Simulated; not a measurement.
# Ba2Cl6Co2, r2SCAN +U: a self-consistent calculation at fixed positions

Program: an electronic-structure code (development build), plane waves with its own PAW datasets. The cell is a slab in vacuum. It was generated, and needn't be a real material.

## Input

Lengths are in Å, energies in eV and positions fractional. Keys for the starting density, mixing and convergence are left out.

```yaml
crystal:
  lattice:
    - [6.9537, 0.0, 0.0]
    - [-3.459608, 5.983167, 0.0]
    - [0.0, 0.0, 16.485959]
  atoms:
    - { symbol: Ba, position: [0.311141, 0.641363, 0.231928] }
    - { symbol: Ba, position: [0.675016, 0.3392, 0.049197] }
    - { symbol: Cl, position: [0.16296, 0.823787, 0.039182] }
    - { symbol: Cl, position: [0.350208, 0.188457, 0.215256] }
    - { symbol: Cl, position: [0.176777, 0.333061, 0.038762] }
    - { symbol: Cl, position: [0.810579, 0.139506, 0.209353] }
    - { symbol: Cl, position: [0.662015, 0.824987, 0.056662] }
    - { symbol: Cl, position: [0.823229, 0.648092, 0.215044] }
    - { symbol: Co, position: [0.954594, 0.98018, 0.306429], spin: 3.0 }
    - { symbol: Co, position: [0.035971, 0.037243, 0.113596], spin: -3.0 }
kpoints:
  mp_grid: { grid: [3, 3, 1], shift: [0.0, 0.0, 0.0] }
magnetization:
  spin_polarized: true
scf:
  occupations: { method: fermi_dirac, width: 0.0116 }
hamiltonian:
  pseudopotentials: { kind: paw }
  xc: r2scan
  hubbard:
    projectors: all-electron-ortho-atomic
    sites: [{ species: Co, l: d, u_eff: 6.79 }]
basis:
  ecutwfc: 500
```

## Result

- Free energy: -28706.1161 eV per cell, -2870.6116 eV per atom (its zero depends on the PAW datasets)
- Energy extrapolated to zero smearing: -28706.1161 eV per cell
- Valence electrons: 96
- k-points at the start of the run: 5
- Spin: collinear
- Total spin moment of the cell: about 0.0 μB

Electrons near each atom are the smooth valence density's integral over a sphere (radii in Å: Ba 1.40, Cl 1.28, Co 1.39). The spheres may overlap, only waves up to 11 Å⁻¹ are summed, and the values aren't ionic charges. The spin moments are the program's own, from other spheres that don't overlap.

| Atom | Electrons | Spin moment, μB |
|---|---|---|
| Ba 1 | 7.22 | 0.02 |
| Ba 2 | 7.24 | 0.01 |
| Cl 3 | 6.25 | -0.02 |
| Cl 4 | 6.24 | 0.00 |
| Cl 5 | 6.33 | -0.02 |
| Cl 6 | 6.28 | 0.01 |
| Cl 7 | 6.25 | -0.02 |
| Cl 8 | 6.25 | 0.01 |
| Co 9 | 16.08 | 1.95 |
| Co 10 | 16.14 | -2.67 |

Long-wave Fourier components of the smooth valence density, as its integral over the cell times exp(-iG·r), in electrons:

| h k l | d, Å | Re | Im |
|---|---|---|---|
| 0 0 1 | 16.486 | 41.3 | -64.8 |
| 0 0 2 | 8.243 | -12.2 | -31.0 |
| 1 0 0 | 6.020 | 28.3 | 1.47 |
| 1 -1 0 | 6.005 | 30.2 | 2.59 |
| 0 1 0 | 5.983 | 27.3 | -1.88 |
| 1 0 1 | 5.655 | 8.39 | -24.7 |
| 1 0 -1 | 5.655 | 3.05 | 18.7 |
| 1 -1 1 | 5.642 | 9.08 | -25.7 |
| 1 -1 -1 | 5.642 | 2.89 | 22.1 |
| 0 1 1 | 5.624 | 4.39 | -26.1 |
| 0 1 -1 | 5.624 | 5.12 | 17.7 |
| 0 0 3 | 5.495 | 7.34 | -4.07 |
| 1 0 2 | 4.861 | -10.3 | -7.43 |
| 1 0 -2 | 4.861 | -4.54 | 0.13 |

This state isn't known to be the ground state.
